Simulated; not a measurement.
# LaO6RuBa2, r2SCAN: a self-consistent calculation at fixed positions

Program: an electronic-structure code (development build), plane waves with its own PAW datasets. The cell is a known structure type with other elements put in, at an estimated volume. It was generated, and needn't be a real material.

## Input

Lengths are in Å, energies in eV and positions fractional. Keys for the starting density, mixing and convergence are left out.

```yaml
crystal:
  lattice:
    - [0.0, 4.252396, 4.252396]
    - [4.252396, 0.0, 4.252396]
    - [4.252396, 4.252396, 0.0]
  atoms:
    - { symbol: La, position: [0.0, 0.0, 0.0] }
    - { symbol: O, position: [0.7369, 0.2631, 0.2631] }
    - { symbol: O, position: [0.2631, 0.7369, 0.2631] }
    - { symbol: O, position: [0.2631, 0.7369, 0.7369] }
    - { symbol: O, position: [0.7369, 0.2631, 0.7369] }
    - { symbol: O, position: [0.2631, 0.2631, 0.7369] }
    - { symbol: O, position: [0.7369, 0.7369, 0.2631] }
    - { symbol: Ru, position: [0.5, 0.5, 0.5] }
    - { symbol: Ba, position: [0.25, 0.25, 0.25] }
    - { symbol: Ba, position: [0.75, 0.75, 0.75] }
kpoints:
  mp_grid: { grid: [4, 4, 4], shift: [0.0, 0.0, 0.0] }
magnetization:
  spin_polarized: false
scf:
  occupations: { method: methfessel_paxton, width: 0.0492 }
  lower_state_search: "off"
hamiltonian:
  pseudopotentials: { kind: paw }
  xc: r2scan
basis:
  ecutwfc: 500
```

## Result

- Free energy: -27504.9623 eV per cell, -2750.4962 eV per atom (its zero depends on the PAW datasets)
- Energy extrapolated to zero smearing: -27504.9622 eV per cell
- Valence electrons: 83
- k-points at the start of the run: 8
- Spin: not polarised

Electrons near each atom are the smooth valence density's integral over a sphere (radii in Å: La 1.40, O 0.95, Ru 1.40, Ba 1.40). The spheres may overlap, only waves up to 11 Å⁻¹ are summed, and the values aren't ionic charges.

| Atom | Electrons |
|---|---|
| La 1 | 8.68 |
| O 2 | 5.69 |
| O 3 | 5.69 |
| O 4 | 5.69 |
| O 5 | 5.69 |
| O 6 | 5.69 |
| O 7 | 5.69 |
| Ru 8 | 15.45 |
| Ba 9 | 7.33 |
| Ba 10 | 7.33 |

Long-wave Fourier components of the smooth valence density, as the integral over the cell of the density times exp(-iG·r), in electrons:

| h k l | d, Å | Re | Im |
|---|---|---|---|
| 0 0 1 | 4.910 | -8.19 | 0.00 |
| 0 1 0 | 4.910 | -8.19 | 0.00 |
| 1 0 0 | 4.910 | -8.19 | 0.00 |
| 1 1 1 | 4.910 | -8.19 | 0.00 |
| 0 1 1 | 4.252 | 18.1 | 0.00 |
| 1 0 1 | 4.252 | 18.1 | 0.00 |
| 1 1 0 | 4.252 | 18.1 | 0.00 |
| 0 1 -1 | 3.007 | 11.5 | 0.00 |
| 1 0 -1 | 3.007 | 11.5 | 0.00 |
| 1 1 2 | 3.007 | 11.5 | 0.00 |
| 1 2 1 | 3.007 | 11.5 | 0.00 |
| 1 -1 0 | 3.007 | 11.5 | 0.00 |
| 2 1 1 | 3.007 | 11.5 | 0.00 |
| 0 1 2 | 2.564 | -4.37 | 0.00 |

This state isn't known to be the ground state.
